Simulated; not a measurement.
# O2GaRb, r2SCAN: a self-consistent calculation at fixed positions

Program: an electronic-structure code (development build), plane waves with its own PAW datasets. The cell is a known structure type with other elements put in, at an estimated volume, with no exact symmetry. It was generated, and needn't be a real material.

## Input

Lengths are in Å, energies in eV and positions fractional. Keys for the starting density, mixing and convergence are left out.

```yaml
crystal:
  lattice:
    - [3.36226459, -0.02320467, 0.0214795]
    - [-1.70122779, 2.96826255, 0.01378059]
    - [-1.64757015, 1.05022743, 6.26255808]
  atoms:
    - { symbol: O, position: [0.192364, 0.760942, 0.668319] }
    - { symbol: O, position: [0.824897, 0.276553, 0.336965] }
    - { symbol: Ga, position: [0.505178, 0.48, 0.509067] }
    - { symbol: Rb, position: [0.045726, 0.016647, 0.998556] }
kpoints:
  mp_grid: { grid: [6, 6, 3], shift: [0.5, 0.0, 0.5] }
magnetization:
  spin_polarized: false
scf:
  occupations: { method: fermi_dirac }
  lower_state_search: "off"
hamiltonian:
  pseudopotentials: { kind: paw }
  xc: r2scan
basis:
  ecutwfc: 500
```

## Result

- Free energy: -8206.5084 eV per cell, -2051.6271 eV per atom (its zero depends on the PAW datasets)
- Energy extrapolated to zero smearing: -8206.5084 eV per cell
- Valence electrons: 34
- k-points at the start of the run: 54
- Spin: not polarised

Electrons near each atom are the smooth valence density's integral over a sphere (radii in Å: O 0.95, Ga 1.40, Rb 1.40). The spheres may overlap, only waves up to 11 Å⁻¹ are summed, and the values aren't ionic charges.

| Atom | Electrons |
|---|---|
| O 1 | 5.61 |
| O 2 | 5.59 |
| Ga 3 | 11.80 |
| Rb 4 | 7.55 |

Long-wave Fourier components of the smooth valence density, as the integral over the cell of the density times exp(-iG·r), in electrons:

| h k l | d, Å | Re | Im |
|---|---|---|---|
| 0 0 1 | 6.264 | -10.2 | 0.80 |
| 0 0 2 | 3.132 | 8.83 | -0.79 |
| 0 1 0 | 2.913 | -5.18 | -1.46 |
| 1 -1 -1 | 2.903 | -3.38 | 0.23 |
| 1 0 0 | 2.880 | -1.35 | -1.04 |
| 0 1 1 | 2.834 | 5.24 | 1.21 |
| 1 -1 0 | 2.808 | 4.18 | -2.57 |
| 1 0 -1 | 2.760 | 3.59 | -0.56 |
| 1 0 1 | 2.493 | 15.7 | -1.91 |
| 1 -1 -2 | 2.489 | 17.2 | -0.39 |
| 0 1 -1 | 2.483 | 17.9 | 0.41 |
| 0 1 2 | 2.343 | 1.39 | -1.33 |
| 1 -1 1 | 2.319 | 0.70 | 1.46 |
| 1 0 -2 | 2.277 | -0.96 | -1.49 |

This state isn't known to be the ground state.
